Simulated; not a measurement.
# Nb3H6Yb2Sb2, PBE: a self-consistent calculation at fixed positions

Program: an electronic-structure code (development build), plane waves with its own PAW datasets. The cell is a stack of two films. It was generated, and needn't be a real material.

## Input

Lengths are in Å, energies in eV and positions fractional. Keys for the starting density, mixing and convergence are left out.

```yaml
crystal:
  lattice:
    - [3.652197, 0.009385, -0.016313]
    - [1.040068, 3.478267, -0.028601]
    - [-0.063414, -0.10091, 14.068473]
  atoms:
    - { symbol: Nb, position: [0.502848, 0.356299, 0.089939] }
    - { symbol: Nb, position: [0.993348, 0.88036, 0.230219] }
    - { symbol: Nb, position: [0.508365, 0.40857, 0.351101] }
    - { symbol: H, position: [0.045398, 0.2858, 0.037375] }
    - { symbol: H, position: [0.518598, 0.872543, 0.168868] }
    - { symbol: H, position: [0.026238, 0.335676, 0.286865] }
    - { symbol: H, position: [0.564425, 0.818894, 0.029362] }
    - { symbol: H, position: [0.045335, 0.368616, 0.150722] }
    - { symbol: H, position: [0.518528, 0.852868, 0.26497] }
    - { symbol: Yb, position: [0.001358, 0.009234, 0.47124] }
    - { symbol: Yb, position: [0.348807, 0.402273, 0.769165] }
    - { symbol: Sb, position: [0.727627, 0.668776, 0.634726] }
    - { symbol: Sb, position: [0.058481, 0.993512, 0.899654] }
kpoints:
  mp_grid: { grid: [5, 5, 2], shift: [0.0, 0.0, 0.0] }
magnetization:
  spin_polarized: false
scf:
  occupations: { method: fermi_dirac }
  lower_state_search: "off"
hamiltonian:
  pseudopotentials: { kind: paw }
  xc: pbe
basis:
  ecutwfc: 420
```

## Result

- Free energy: -54309.1543 eV per cell, -4177.6273 eV per atom (its zero depends on the PAW datasets)
- Energy extrapolated to zero smearing: -54309.0076 eV per cell
- Valence electrons: 123
- k-points at the start of the run: 26
- Spin: not polarised

Electrons near each atom are the smooth valence density's integral over a sphere (radii in Å: Nb 1.40, H 0.66, Yb 1.40, Sb 1.40). The spheres may overlap, only waves up to 11 Å⁻¹ are summed, and the values aren't ionic charges.

| Atom | Electrons |
|---|---|
| Nb 1 | 11.34 |
| Nb 2 | 11.64 |
| Nb 3 | 11.52 |
| H 4 | 0.67 |
| H 5 | 0.70 |
| H 6 | 0.73 |
| H 7 | 0.65 |
| H 8 | 0.70 |
| H 9 | 0.74 |
| Yb 10 | 22.25 |
| Yb 11 | 22.32 |
| Sb 12 | 13.27 |
| Sb 13 | 13.15 |

Long-wave Fourier components of the smooth valence density, as its integral over the cell times exp(-iG·r), in electrons:

| h k l | d, Å | Re | Im |
|---|---|---|---|
| 0 0 1 | 14.067 | -10.8 | 5.31 |
| 0 0 2 | 7.034 | -8.71 | 8.51 |
| 0 0 3 | 4.689 | -13.3 | -14.8 |
| 0 0 4 | 3.517 | 7.83 | 4.05 |
| 1 0 0 | 3.496 | 7.52 | -7.46 |
| 0 1 0 | 3.475 | 2.74 | -7.24 |
| 1 0 -1 | 3.397 | -20.8 | -4.63 |
| 1 0 1 | 3.389 | -1.61 | -17.2 |
| 0 1 -1 | 3.385 | -9.07 | 5.81 |
| 0 1 1 | 3.363 | -5.47 | -20.6 |
| 1 0 -2 | 3.137 | 5.18 | -0.16 |
| 0 1 -2 | 3.133 | 17.1 | -11.1 |
| 1 0 2 | 3.125 | 35.7 | 21.8 |
| 0 1 2 | 3.099 | 37.2 | 14.4 |

This state isn't known to be the ground state.
